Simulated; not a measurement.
# Y3Ag3Mg3, r2SCAN: a self-consistent calculation at fixed positions

Program: an electronic-structure code (development build), plane waves with its own PAW datasets. The cell is strained, with displaced atoms. It was generated, and needn't be a real material.

## Input

Lengths are in Å, energies in eV and positions fractional. Keys for the starting density, mixing and convergence are left out.

```yaml
crystal:
  lattice:
    - [3.79758, 6.65563, -0.128275]
    - [-3.700133, 6.59937, -0.016479]
    - [-0.060385, -0.045142, 4.102378]
  atoms:
    - { symbol: "Y", position: [0.598942, 0.423829, 0.481574] }
    - { symbol: "Y", position: [0.407715, 0.966825, 0.51497] }
    - { symbol: "Y", position: [0.004712, 0.576409, 0.467896] }
    - { symbol: Ag, position: [0.332779, 0.305178, 0.03381] }
    - { symbol: Ag, position: [0.657785, 0.674178, 0.011699] }
    - { symbol: Ag, position: [0.989917, 0.990308, 0.536] }
    - { symbol: Mg, position: [0.223001, 0.774384, 0.02434] }
    - { symbol: Mg, position: [0.731937, 0.99998, 0.015408] }
    - { symbol: Mg, position: [0.016486, 0.249199, 0.002467] }
kpoints:
  mp_grid: { grid: [3, 3, 5], shift: [0.5, 0.5, 0.0] }
magnetization:
  spin_polarized: false
scf:
  occupations: { method: fermi_dirac }
  lower_state_search: "off"
hamiltonian:
  pseudopotentials: { kind: paw }
  xc: r2scan
basis:
  ecutwfc: 500
```

## Result

- Free energy: -40172.2301 eV per cell, -4463.5811 eV per atom (its zero depends on the PAW datasets)
- Energy extrapolated to zero smearing: -40172.1123 eV per cell
- Valence electrons: 120
- k-points at the start of the run: 23
- Spin: not polarised

Electrons near each atom are the smooth valence density's integral over a sphere (radii in Å: Y 1.40, Ag 1.40, Mg 1.40). The spheres may overlap, only waves up to 11 Å⁻¹ are summed, and the values aren't ionic charges.

| Atom | Electrons |
|---|---|
| Y 1 | 8.76 |
| Y 2 | 8.84 |
| Y 3 | 8.79 |
| Ag 4 | 18.21 |
| Ag 5 | 18.29 |
| Ag 6 | 18.25 |
| Mg 7 | 9.06 |
| Mg 8 | 9.01 |
| Mg 9 | 9.05 |

Long-wave Fourier components of the smooth valence density, as its integral over the cell times exp(-iG·r), in electrons:

| h k l | d, Å | Re | Im |
|---|---|---|---|
| 1 1 0 | 6.626 | -0.76 | -2.94 |
| 1 0 0 | 6.564 | 2.85 | -0.28 |
| 0 1 0 | 6.484 | 6.77 | 1.95 |
| 0 0 1 | 4.100 | 18.4 | -4.62 |
| 2 1 0 | 3.830 | 26.5 | 3.60 |
| 1 2 0 | 3.782 | 28.8 | 10.4 |
| 1 -1 0 | 3.747 | 26.8 | 1.10 |
| 1 0 -1 | 3.536 | -14.5 | -5.62 |
| 1 1 -1 | 3.521 | -22.4 | -5.54 |
| 0 1 1 | 3.489 | -12.1 | 3.26 |
| 1 1 1 | 3.454 | -17.2 | 3.35 |
| 0 1 -1 | 3.442 | -10.2 | -8.58 |
| 1 0 1 | 3.422 | -17.4 | 2.04 |
| 2 2 0 | 3.313 | 5.36 | 0.86 |

This state isn't known to be the ground state.
